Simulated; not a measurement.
# Si4Re4La2, PBEsol with spin-orbit coupling: a self-consistent calculation at fixed positions

Program: an electronic-structure code (development build), plane waves with its own PAW datasets. The cell is strained, with displaced atoms. It was generated, and needn't be a real material.

## Input

Lengths are in Å, energies in eV and positions fractional. Keys for the starting density, mixing and convergence are left out.

```yaml
crystal:
  lattice:
    - [0.023785, 4.127399, 0.004185]
    - [4.235555, 0.024305, -0.002183]
    - [2.13509, 2.065232, -10.488975]
  atoms:
    - { symbol: Si, position: [0.588978, 0.324118, 0.272237] }
    - { symbol: Si, position: [0.367286, 0.610082, 0.713933] }
    - { symbol: Re, position: [0.950287, 0.680628, 0.582751] }
    - { symbol: Re, position: [0.030741, 0.307516, 0.422902] }
    - { symbol: Re, position: [0.455656, 0.122341, 0.582265] }
    - { symbol: Re, position: [0.539137, 0.783941, 0.398396] }
    - { symbol: La, position: [0.188314, 0.886044, 0.170888] }
    - { symbol: La, position: [0.831856, 0.009027, 0.83238] }
    - { symbol: Si, position: [0.693683, 0.430857, 0.069505] }
    - { symbol: Si, position: [0.325539, 0.559933, 0.91682] }
kpoints:
  mp_grid: { grid: [5, 4, 2], shift: [0.0, 0.0, 0.5] }
magnetization:
  noncollinear: true
  spin_orbit: true
scf:
  occupations: { method: fermi_dirac }
hamiltonian:
  pseudopotentials: { kind: paw_fr }
  xc: pbesol
basis:
  ecutwfc: 420
```

## Result

- Free energy: -57875.8490 eV per cell, -5787.5849 eV per atom (its zero depends on the PAW datasets)
- Energy extrapolated to zero smearing: -57875.7569 eV per cell
- Valence electrons: 98
- k-points at the start of the run: 20
- Spin: spinor wavefunctions, with every site's spin moment under 0.01 μB

Electrons near each atom are the smooth valence density's integral over a sphere (radii in Å: Si 1.40, Re 1.40, La 1.40). The spheres may overlap, only waves up to 11 Å⁻¹ are summed, and the values aren't ionic charges.

| Atom | Electrons |
|---|---|
| Si 1 | 4.02 |
| Si 2 | 4.13 |
| Re 3 | 13.80 |
| Re 4 | 13.75 |
| Re 5 | 13.82 |
| Re 6 | 13.76 |
| La 7 | 8.34 |
| La 8 | 8.35 |
| Si 9 | 3.58 |
| Si 10 | 3.61 |

Long-wave Fourier components of the smooth valence density, as its integral over the cell times exp(-iG·r), in electrons:

| h k l | d, Å | Re | Im |
|---|---|---|---|
| 0 0 1 | 10.490 | -33.9 | -0.89 |
| 0 0 2 | 5.245 | 12.7 | 0.71 |
| 0 1 1 | 4.152 | 1.69 | 2.58 |
| 0 1 0 | 4.151 | 6.40 | 5.97 |
| 1 0 0 | 4.051 | 0.55 | 0.23 |
| 1 0 1 | 4.048 | -4.11 | 1.81 |
| 0 1 2 | 3.624 | -1.46 | -4.84 |
| 0 1 -1 | 3.621 | 0.51 | -2.23 |
| 1 0 -1 | 3.558 | 5.02 | -2.12 |
| 1 0 2 | 3.551 | -4.87 | -0.04 |
| 0 0 3 | 3.497 | -6.29 | 1.23 |
| 0 1 3 | 2.982 | -8.43 | 5.27 |
| 0 1 -2 | 2.979 | -5.71 | -0.46 |
| 1 1 1 | 2.973 | 4.48 | 0.90 |

This state isn't known to be the ground state.
